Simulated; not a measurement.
# V2F6, PBE +U: a self-consistent calculation at fixed positions

Program: an electronic-structure code (development build), plane waves with its own PAW datasets. The cell is a known structure type with other elements put in, at an estimated volume. It was generated, and needn't be a real material.

## Input

Lengths are in Å, energies in eV and positions fractional. Keys for the starting density, mixing and convergence are left out.

```yaml
crystal:
  lattice:
    - [0.0, 3.91260036, 3.91260036]
    - [3.91260036, 0.0, 3.91260036]
    - [3.91260036, 3.91260036, 0.0]
  symmetry: { detect: false, time_reversal: true }
  atoms:
    - { symbol: V, position: [0.0, 0.0, 0.0], spin: 2.0 }
    - { symbol: V, position: [0.5, 0.5, 0.5], spin: -2.0 }
    - { symbol: F, position: [0.75, 0.25, 0.25] }
    - { symbol: F, position: [0.25, 0.75, 0.75] }
    - { symbol: F, position: [0.25, 0.75, 0.25] }
    - { symbol: F, position: [0.75, 0.25, 0.75] }
    - { symbol: F, position: [0.25, 0.25, 0.75] }
    - { symbol: F, position: [0.75, 0.75, 0.25] }
kpoints:
  mp_grid: { grid: [4, 4, 4], shift: [0.0, 0.0, 0.0] }
magnetization:
  spin_polarized: true
scf:
  occupations: { method: fermi_dirac, width: 0.0185 }
hamiltonian:
  pseudopotentials: { kind: paw }
  xc: pbe
  hubbard:
    projectors: all-electron-ortho-atomic
    sites: [{ species: V, l: d, u_eff: 5.08 }]
basis:
  ecutwfc: 420
```

## Result

- Free energy: -10676.2904 eV per cell, -1334.5363 eV per atom (its zero depends on the PAW datasets)
- Energy extrapolated to zero smearing: -10676.2904 eV per cell
- Valence electrons: 68
- k-points at the start of the run: 36
- Spin: collinear
- Total spin moment of the cell: about 0.0 μB

Electrons near each atom are the smooth valence density's integral over a sphere (radii in Å: V 1.40, F 0.96). The spheres may overlap, only waves up to 11 Å⁻¹ are summed, and the values aren't ionic charges. The spin moments are the program's own, from other spheres that don't overlap.

| Atom | Electrons | Spin moment, μB |
|---|---|---|
| V 1 | 12.59 | 1.55 |
| V 2 | 12.59 | -1.55 |
| F 3 | 6.77 | 0.00 |
| F 4 | 6.77 | 0.00 |
| F 5 | 6.77 | 0.00 |
| F 6 | 6.77 | 0.00 |
| F 7 | 6.77 | 0.00 |
| F 8 | 6.77 | 0.00 |

Long-wave Fourier components of the smooth valence density, as the integral over the cell of the density times exp(-iG·r), in electrons:

| h k l | d, Å | Re | Im |
|---|---|---|---|
| 0 1 0 | 4.518 | 0.04 | 0.00 |
| 1 1 1 | 4.518 | -0.04 | 0.00 |
| 0 1 1 | 3.913 | 31.0 | 0.00 |
| 1 0 1 | 3.913 | 31.0 | 0.00 |
| 1 1 0 | 3.913 | 31.0 | 0.00 |
| 0 1 -1 | 2.767 | 4.80 | 0.00 |
| 1 0 -1 | 2.767 | 4.70 | 0.00 |
| 1 1 2 | 2.767 | 4.80 | 0.00 |
| 1 2 1 | 2.767 | 4.91 | 0.00 |
| 1 -1 0 | 2.767 | 4.80 | 0.00 |
| 2 1 1 | 2.767 | 4.80 | 0.00 |
| 0 1 2 | 2.359 | -0.06 | 0.00 |
| 0 2 1 | 2.359 | 0.06 | 0.00 |
| 1 1 -1 | 2.359 | 0.07 | 0.00 |

This state isn't known to be the ground state.
